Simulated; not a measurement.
# ZnPtC6N6, r2SCAN: a self-consistent calculation at fixed positions

Program: an electronic-structure code (development build), plane waves with its own PAW datasets. The cell is strained, with displaced atoms. It was generated, and needn't be a real material.

## Input

Lengths are in Å, energies in eV and positions fractional. Keys for the starting density, mixing and convergence are left out.

```yaml
crystal:
  lattice:
    - [0.01915045, 5.31739489, 5.23445229]
    - [4.99128597, 0.03344264, 5.2201601]
    - [5.02339178, 5.33520852, 0.00133683]
  atoms:
    - { symbol: Zn, position: [0.51083344, 0.50674944, 0.48880522] }
    - { symbol: Pt, position: [0.99897685, 0.99511941, 0.01541706] }
    - { symbol: C, position: [0.20063765, 0.19994416, 0.79152997] }
    - { symbol: C, position: [0.78340961, 0.80783252, 0.19829667] }
    - { symbol: C, position: [0.78846636, 0.20290252, 0.18739906] }
    - { symbol: C, position: [0.18124626, 0.83488211, 0.7881983] }
    - { symbol: C, position: [0.1896733, 0.81033894, 0.20072208] }
    - { symbol: C, position: [0.8036041, 0.19246543, 0.81103187] }
    - { symbol: "N", position: [0.31170519, 0.28881023, 0.70932957] }
    - { symbol: "N", position: [0.69872732, 0.69812997, 0.28255683] }
    - { symbol: "N", position: [0.71980684, 0.29138496, 0.28209346] }
    - { symbol: "N", position: [0.29792266, 0.71812747, 0.7028927] }
    - { symbol: "N", position: [0.30305108, 0.70245477, 0.30592015] }
    - { symbol: "N", position: [0.71032145, 0.28500799, 0.69211135] }
kpoints:
  mp_grid: { grid: [3, 3, 3], shift: [0.5, 0.5, 0.5] }
magnetization:
  spin_polarized: false
scf:
  occupations: { method: fermi_dirac, width: 0.0116 }
  lower_state_search: "off"
hamiltonian:
  pseudopotentials: { kind: paw }
  xc: r2scan
basis:
  ecutwfc: 500
```

## Result

- Free energy: -19667.9441 eV per cell, -1404.8531 eV per atom (its zero depends on the PAW datasets)
- Energy extrapolated to zero smearing: -19667.9441 eV per cell
- Valence electrons: 84
- k-points at the start of the run: 14
- Spin: not polarised

Electrons near each atom are the smooth valence density's integral over a sphere (radii in Å: Zn 1.40, Pt 1.40, C 1.06, N 1.02). The spheres may overlap, only waves up to 11 Å⁻¹ are summed, and the values aren't ionic charges.

| Atom | Electrons |
|---|---|
| Zn 1 | 11.60 |
| Pt 2 | 17.75 |
| C 3 | 5.02 |
| C 4 | 5.18 |
| C 5 | 5.82 |
| C 6 | 5.34 |
| C 7 | 4.67 |
| C 8 | 4.69 |
| N 9 | 5.60 |
| N 10 | 5.74 |
| N 11 | 6.00 |
| N 12 | 5.72 |
| N 13 | 5.35 |
| N 14 | 5.39 |

Long-wave Fourier components of the smooth valence density, as its integral over the cell times exp(-iG·r), in electrons:

| h k l | d, Å | Re | Im |
|---|---|---|---|
| 1 1 1 | 5.994 | 2.46 | -0.39 |
| 0 0 1 | 5.992 | 3.65 | -2.30 |
| 1 0 0 | 5.964 | 3.21 | 1.50 |
| 0 1 0 | 5.942 | 5.27 | 0.38 |
| 1 0 1 | 5.309 | 43.9 | 0.48 |
| 1 1 0 | 5.227 | 43.4 | -1.63 |
| 0 1 1 | 4.998 | 42.4 | 0.13 |
| 2 1 1 | 3.730 | 14.8 | -1.87 |
| 0 1 -1 | 3.719 | 13.4 | -1.26 |
| 1 1 2 | 3.657 | 13.7 | -1.13 |
| 1 -1 0 | 3.621 | 13.3 | -0.94 |
| 1 0 -1 | 3.617 | 12.3 | 0.87 |
| 1 2 1 | 3.607 | 13.6 | -0.83 |
| 2 1 2 | 3.189 | 2.28 | -0.91 |

This state isn't known to be the ground state.
